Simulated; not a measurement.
# Rh6CaAs4, PBE: a self-consistent calculation at fixed positions

Program: an electronic-structure code (development build), plane waves with its own PAW datasets. The cell is strained, with displaced atoms. It was generated, and needn't be a real material.

## Input

Lengths are in Å, energies in eV and positions fractional. Keys for the starting density, mixing and convergence are left out.

```yaml
crystal:
  lattice:
    - [7.47144, -0.053672, -0.019391]
    - [-3.782201, 6.482843, 0.040281]
    - [-0.010111, 0.018416, 3.83771]
  atoms:
    - { symbol: Rh, position: [0.53176, 0.460816, 0.987328] }
    - { symbol: Rh, position: [0.927553, 0.466795, 0.98142] }
    - { symbol: Rh, position: [0.529619, 0.070187, 0.990415] }
    - { symbol: Ca, position: [0.995904, 0.994102, 0.001112] }
    - { symbol: As, position: [0.803147, 0.186228, 0.509319] }
    - { symbol: As, position: [0.381709, 0.180992, 0.504139] }
    - { symbol: As, position: [0.812989, 0.620782, 0.496863] }
    - { symbol: As, position: [0.33404, 0.662056, 0.002534] }
    - { symbol: Rh, position: [0.1955, 0.798819, 0.495571] }
    - { symbol: Rh, position: [0.592383, 0.796539, 0.479771] }
    - { symbol: Rh, position: [0.199786, 0.396908, 0.490901] }
kpoints:
  mp_grid: { grid: [3, 3, 5], shift: [0.5, 0.0, 0.0] }
magnetization:
  spin_polarized: false
scf:
  occupations: { method: fermi_dirac }
  lower_state_search: "off"
hamiltonian:
  pseudopotentials: { kind: paw }
  xc: pbe
basis:
  ecutwfc: 420
```

## Result

- Free energy: -59665.4611 eV per cell, -5424.1328 eV per atom (its zero depends on the PAW datasets)
- Energy extrapolated to zero smearing: -59665.3706 eV per cell
- Valence electrons: 172
- k-points at the start of the run: 23
- Spin: not polarised

Electrons near each atom are the smooth valence density's integral over a sphere (radii in Å: Rh 1.40, Ca 1.40, As 1.40). The spheres may overlap, only waves up to 11 Å⁻¹ are summed, and the values aren't ionic charges.

| Atom | Electrons |
|---|---|
| Rh 1 | 16.23 |
| Rh 2 | 16.24 |
| Rh 3 | 16.29 |
| Ca 4 | 8.47 |
| As 5 | 14.23 |
| As 6 | 14.28 |
| As 7 | 14.26 |
| As 8 | 14.40 |
| Rh 9 | 16.33 |
| Rh 10 | 16.31 |
| Rh 11 | 16.27 |

Long-wave Fourier components of the smooth valence density, as its integral over the cell times exp(-iG·r), in electrons:

| h k l | d, Å | Re | Im |
|---|---|---|---|
| 1 -1 0 | 6.507 | -17.6 | 1.04 |
| 0 1 0 | 6.455 | -16.5 | 2.95 |
| 1 0 0 | 6.426 | -17.7 | -3.30 |
| 0 0 1 | 3.837 | -16.3 | 1.07 |
| 1 -2 0 | 3.752 | -6.24 | -1.56 |
| 2 -1 0 | 3.735 | -5.17 | -1.70 |
| 1 1 0 | 3.706 | -6.46 | 0.98 |
| 1 -1 -1 | 3.319 | -10.4 | -1.42 |
| 0 1 1 | 3.312 | -6.83 | -4.82 |
| 1 0 1 | 3.295 | -10.7 | 3.85 |
| 1 0 -1 | 3.294 | -7.92 | 2.86 |
| 1 -1 1 | 3.292 | -5.32 | -5.30 |
| 0 1 -1 | 3.285 | -13.2 | -2.72 |
| 2 -2 0 | 3.253 | -3.65 | -5.99 |

This state isn't known to be the ground state.
